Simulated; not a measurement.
# Cu6Se8P2, PBE: a self-consistent calculation at fixed positions

Program: an electronic-structure code (development build), plane waves with its own PAW datasets. The cell is a known structure type with other elements put in, then strained and with its atoms displaced. It was generated, and needn't be a real material.

## Input

Lengths are in Å, energies in eV and positions fractional. Keys for the starting density, mixing and convergence are left out.

```yaml
crystal:
  lattice:
    - [7.598833, -0.017412, 0.016302]
    - [-0.015152, 6.622525, -0.013779]
    - [0.013623, -0.013232, 6.354865]
  atoms:
    - { symbol: Cu, position: [0.494029, 0.374814, 0.582512] }
    - { symbol: Cu, position: [0.967393, 0.691165, 0.091201] }
    - { symbol: Cu, position: [0.21497, 0.825759, 0.535044] }
    - { symbol: Cu, position: [0.260398, 0.212538, 0.115676] }
    - { symbol: Cu, position: [0.794319, 0.823202, 0.535231] }
    - { symbol: Cu, position: [0.738415, 0.131776, 0.057391] }
    - { symbol: Se, position: [0.250417, 0.146196, 0.718499] }
    - { symbol: Se, position: [0.29899, 0.811516, 0.21043] }
    - { symbol: Se, position: [0.796671, 0.160484, 0.702254] }
    - { symbol: Se, position: [0.73911, 0.824525, 0.222788] }
    - { symbol: Se, position: [0.997645, 0.33553, 0.269878] }
    - { symbol: Se, position: [0.520397, 0.705939, 0.757116] }
    - { symbol: Se, position: [0.022362, 0.61272, 0.722075] }
    - { symbol: Se, position: [0.524331, 0.345899, 0.224701] }
    - { symbol: P, position: [0.014452, 0.278078, 0.622301] }
    - { symbol: P, position: [0.500291, 0.715221, 0.06487] }
kpoints:
  mp_grid: { grid: [3, 3, 3], shift: [0.0, 0.0, 0.0] }
magnetization:
  spin_polarized: false
scf:
  occupations: { method: fermi_dirac }
  lower_state_search: "off"
hamiltonian:
  pseudopotentials: { kind: paw }
  xc: pbe
basis:
  ecutwfc: 420
```

## Result

- Free energy: -85011.2836 eV per cell, -5313.2052 eV per atom (its zero depends on the PAW datasets)
- Energy extrapolated to zero smearing: -85011.2717 eV per cell
- Valence electrons: 252
- k-points at the start of the run: 14
- Spin: not polarised

Electrons near each atom are the smooth valence density's integral over a sphere (radii in Å: Cu 1.40, Se 1.40, P 1.39). The spheres may overlap, only waves up to 11 Å⁻¹ are summed, and the values aren't ionic charges.

| Atom | Electrons |
|---|---|
| Cu 1 | 18.47 |
| Cu 2 | 18.67 |
| Cu 3 | 18.73 |
| Cu 4 | 18.55 |
| Cu 5 | 18.90 |
| Cu 6 | 18.68 |
| Se 7 | 15.33 |
| Se 8 | 15.67 |
| Se 9 | 15.60 |
| Se 10 | 15.87 |
| Se 11 | 15.14 |
| Se 12 | 15.42 |
| Se 13 | 15.17 |
| Se 14 | 15.14 |
| P 15 | 5.73 |
| P 16 | 5.92 |

Long-wave Fourier components of the smooth valence density, as the integral over the cell of the density times exp(-iG·r), in electrons:

| h k l | d, Å | Re | Im |
|---|---|---|---|
| 1 0 0 | 7.599 | 4.92 | 4.69 |
| 0 1 0 | 6.622 | 9.51 | 6.80 |
| 0 0 1 | 6.355 | -6.92 | -10.3 |
| 1 -1 0 | 5.004 | 9.41 | -11.7 |
| 1 1 0 | 4.981 | -3.31 | 23.9 |
| 1 0 1 | 4.885 | 5.33 | 3.15 |
| 1 0 -1 | 4.864 | 2.86 | 8.36 |
| 0 1 -1 | 4.595 | 6.58 | -13.8 |
| 0 1 1 | 4.576 | 0.64 | -16.7 |
| 1 -1 1 | 3.943 | -16.0 | 8.78 |
| 1 1 -1 | 3.921 | -24.1 | -9.30 |
| 1 -1 -1 | 3.920 | -8.77 | 6.82 |
| 1 1 1 | 3.920 | -12.7 | 15.0 |
| 2 0 0 | 3.799 | -21.2 | 11.0 |

This state isn't known to be the ground state.
